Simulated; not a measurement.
# O8Ta2In2, PBE: a self-consistent calculation at fixed positions

Program: an electronic-structure code (development build), plane waves with its own PAW datasets. The cell matches entry 4329321 of the Crystallography Open Database, at 0.974 times its volume per atom.

## Input

Lengths are in Å, energies in eV and positions fractional. Keys for the starting density, mixing and convergence are left out.

```yaml
crystal:
  lattice:
    - [4.788747, 0.0, 0.0]
    - [0.0, 5.725508, 0.0]
    - [-0.127158, 0.0, 5.111252]
  atoms:
    - { symbol: O, position: [0.23977, 0.11908, 0.59863] }
    - { symbol: O, position: [0.76023, 0.11908, 0.90137] }
    - { symbol: O, position: [0.76023, 0.88092, 0.40137] }
    - { symbol: O, position: [0.23977, 0.88092, 0.09863] }
    - { symbol: O, position: [0.28482, 0.39701, 0.06319] }
    - { symbol: O, position: [0.71518, 0.39701, 0.43681] }
    - { symbol: O, position: [0.71518, 0.60299, 0.93681] }
    - { symbol: O, position: [0.28482, 0.60299, 0.56319] }
    - { symbol: Ta, position: [0.5, 0.67397, 0.25] }
    - { symbol: Ta, position: [0.5, 0.32603, 0.75] }
    - { symbol: In, position: [0.0, 0.17845, 0.25] }
    - { symbol: In, position: [0.0, 0.82155, 0.75] }
kpoints:
  mp_grid: { grid: [4, 3, 4], shift: [0.0, 0.0, 0.5] }
magnetization:
  spin_polarized: false
scf:
  occupations: { method: fermi_dirac }
  lower_state_search: "off"
hamiltonian:
  pseudopotentials: { kind: paw }
  xc: pbe
basis:
  ecutwfc: 420
```

## Result

- Free energy: -35607.5970 eV per cell, -2967.2998 eV per atom (its zero depends on the PAW datasets)
- Energy extrapolated to zero smearing: -35607.5970 eV per cell
- Valence electrons: 100
- k-points at the start of the run: 16
- Spin: not polarised

Electrons near each atom are the smooth valence density's integral over a sphere (radii in Å: O 0.95, Ta 1.40, In 1.40). The spheres may overlap, only waves up to 11 Å⁻¹ are summed, and the values aren't ionic charges.

| Atom | Electrons |
|---|---|
| O 1 | 5.81 |
| O 2 | 5.81 |
| O 3 | 5.81 |
| O 4 | 5.81 |
| O 5 | 5.82 |
| O 6 | 5.82 |
| O 7 | 5.82 |
| O 8 | 5.82 |
| Ta 9 | 12.10 |
| Ta 10 | 12.10 |
| In 11 | 11.71 |
| In 12 | 11.71 |

Long-wave Fourier components of the smooth valence density, as its integral over the cell times exp(-iG·r), in electrons:

| h k l | d, Å | Re | Im |
|---|---|---|---|
| 0 1 0 | 5.726 | -1.55 | 0.00 |
| 1 0 0 | 4.787 | -2.07 | 0.00 |
| 0 1 1 | 3.813 | 1.60 | 0.00 |
| 0 1 -1 | 3.813 | -1.60 | 0.00 |
| 1 1 0 | 3.673 | 19.1 | 0.00 |
| 1 -1 0 | 3.673 | 19.1 | 0.00 |
| 1 1 -1 | 3.010 | 23.7 | 0.00 |
| 1 -1 -1 | 3.010 | -23.7 | 0.00 |
| 1 1 1 | 2.956 | -22.9 | 0.00 |
| 1 -1 1 | 2.956 | 22.9 | 0.00 |
| 0 2 0 | 2.863 | -9.98 | 0.00 |
| 0 0 2 | 2.556 | -7.05 | 0.00 |
| 0 2 1 | 2.498 | -3.39 | 0.00 |
| 0 2 -1 | 2.498 | 3.39 | 0.00 |

This state isn't known to be the ground state.
